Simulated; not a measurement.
# O4CaGeLi2, a composed functional: a self-consistent calculation at fixed positions

Program: an electronic-structure code (development build), plane waves with its own PAW datasets. The cell is strained, with displaced atoms. It was generated, and needn't be a real material.

## Input

Lengths are in Å, energies in eV and positions fractional. Keys for the starting density, mixing and convergence are left out.

```yaml
crystal:
  lattice:
    - [-2.803459, 2.641964, 3.398453]
    - [2.454754, -2.690948, 3.164812]
    - [2.594864, 2.482353, -3.436637]
  atoms:
    - { symbol: O, position: [0.359886, 0.360476, 0.447705] }
    - { symbol: O, position: [0.649433, 0.063603, 0.998173] }
    - { symbol: O, position: [0.944696, 0.919264, 0.581991] }
    - { symbol: O, position: [0.046784, 0.634827, 0.008084] }
    - { symbol: Ca, position: [0.519909, 0.499364, 0.044808] }
    - { symbol: Ge, position: [0.996672, 0.00232, 0.992261] }
    - { symbol: Li, position: [0.734321, 0.237027, 0.52078] }
    - { symbol: Li, position: [0.261824, 0.800498, 0.53167] }
kpoints:
  mp_grid: { grid: [5, 5, 5], shift: [0.5, 0.0, 0.0] }
magnetization:
  spin_polarized: false
scf:
  occupations: { method: fermi_dirac }
  lower_state_search: "off"
hamiltonian:
  pseudopotentials: { kind: paw }
  xc: { exchange: r2scan, correlation: pbe }
basis:
  ecutwfc: 500
```

## Result

- Free energy: -8817.0546 eV per cell, -1102.1318 eV per atom (its zero depends on the PAW datasets)
- Energy extrapolated to zero smearing: -8817.0546 eV per cell
- Valence electrons: 54
- k-points at the start of the run: 63
- Spin: not polarised

Electrons near each atom are the smooth valence density's integral over a sphere (radii in Å: O 0.95, Ca 1.40, Ge 1.40, Li 1.40). The spheres may overlap, only waves up to 11 Å⁻¹ are summed, and the values aren't ionic charges.

| Atom | Electrons |
|---|---|
| O 1 | 5.82 |
| O 2 | 5.78 |
| O 3 | 5.87 |
| O 4 | 5.77 |
| Ca 5 | 8.74 |
| Ge 6 | 14.62 |
| Li 7 | 3.79 |
| Li 8 | 4.29 |

Long-wave Fourier components of the smooth valence density, as the integral over the cell of the density times exp(-iG·r), in electrons:

| h k l | d, Å | Re | Im |
|---|---|---|---|
| 1 0 -1 | 4.203 | 7.40 | 0.49 |
| 0 1 -1 | 4.068 | 6.39 | -2.74 |
| 1 0 0 | 3.984 | 7.13 | 1.51 |
| 0 1 0 | 3.786 | 7.22 | 0.12 |
| 1 -1 0 | 3.738 | 14.3 | -1.91 |
| 0 0 1 | 3.439 | 13.1 | 0.07 |
| 1 1 -1 | 3.267 | 7.09 | -0.15 |
| 1 -1 1 | 2.555 | 2.43 | -0.07 |
| 2 0 -1 | 2.542 | 17.1 | -13.1 |
| 1 -1 -1 | 2.508 | 2.32 | 1.33 |
| 1 1 -2 | 2.481 | 13.8 | 16.6 |
| 0 2 -1 | 2.385 | 17.4 | -13.7 |
| 1 1 0 | 2.271 | 14.8 | 12.3 |
| 2 -1 -1 | 2.259 | 1.13 | -5.21 |

This state isn't known to be the ground state.
